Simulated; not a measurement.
# LaS2Cs, PBEsol: a self-consistent calculation at fixed positions

Program: an electronic-structure code (development build), plane waves with its own PAW datasets. The cell is a known structure type with other elements put in, then strained and with its atoms displaced. It was generated, and needn't be a real material.

## Input

Lengths are in Å, energies in eV and positions fractional. Keys for the starting density, mixing and convergence are left out.

```yaml
crystal:
  lattice:
    - [4.355941, 0.014018, -0.014632]
    - [-2.165831, 3.831459, 0.023124]
    - [-2.199957, 1.304957, 7.986557]
  atoms:
    - { symbol: La, position: [0.539347, 0.502348, 0.498345], spin: 0.25 }
    - { symbol: S, position: [0.241041, 0.759121, 0.714829], spin: 0.25 }
    - { symbol: S, position: [0.772236, 0.275671, 0.300606], spin: 0.25 }
    - { symbol: Cs, position: [0.991092, 0.966133, 0.97998], spin: 0.25 }
kpoints:
  mp_grid: { grid: [5, 5, 3], shift: [0.5, 0.5, 0.5] }
magnetization:
  spin_polarized: true
scf:
  occupations: { method: fermi_dirac, width: 0.0518 }
hamiltonian:
  pseudopotentials: { kind: paw }
  xc: pbesol
basis:
  ecutwfc: 420
total_charge: 1.0
```

## Result

- Free energy: -13528.9318 eV per cell, -3382.2329 eV per atom (its zero depends on the PAW datasets)
- Energy extrapolated to zero smearing: -13528.9103 eV per cell
- Valence electrons: 31
- k-points at the start of the run: 38
- Spin: collinear
- Total spin moment of the cell: about 1.0 μB

Electrons near each atom are the smooth valence density's integral over a sphere (radii in Å: La 1.40, S 1.32, Cs 1.40). The spheres may overlap, only waves up to 11 Å⁻¹ are summed, and the values aren't ionic charges. The spin moments are the program's own, from other spheres that don't overlap.

| Atom | Electrons | Spin moment, μB |
|---|---|---|
| La 1 | 8.02 | 0.02 |
| S 2 | 5.10 | 0.40 |
| S 3 | 5.12 | 0.33 |
| Cs 4 | 6.65 | 0.03 |

Long-wave Fourier components of the smooth valence density, as its integral over the cell times exp(-iG·r), in electrons:

| h k l | d, Å | Re | Im |
|---|---|---|---|
| 0 0 1 | 7.974 | -4.60 | 0.98 |
| 0 0 2 | 3.987 | 3.83 | 1.92 |
| 0 1 0 | 3.785 | -1.54 | 1.03 |
| 1 0 0 | 3.751 | -0.16 | 1.55 |
| 1 -1 -1 | 3.737 | 0.58 | 0.32 |
| 0 1 1 | 3.663 | 2.70 | 2.43 |
| 1 0 -1 | 3.623 | 2.36 | -1.69 |
| 1 -1 0 | 3.592 | 2.25 | -2.32 |
| 0 1 -1 | 3.218 | 13.6 | -0.15 |
| 1 -1 -2 | 3.208 | 12.5 | -1.59 |
| 1 0 1 | 3.204 | 13.1 | -0.92 |
| 0 1 2 | 3.006 | 1.60 | 0.68 |
| 1 0 -2 | 2.978 | 1.34 | 0.64 |
| 1 -1 1 | 2.951 | 0.70 | 0.83 |

This state isn't known to be the ground state.
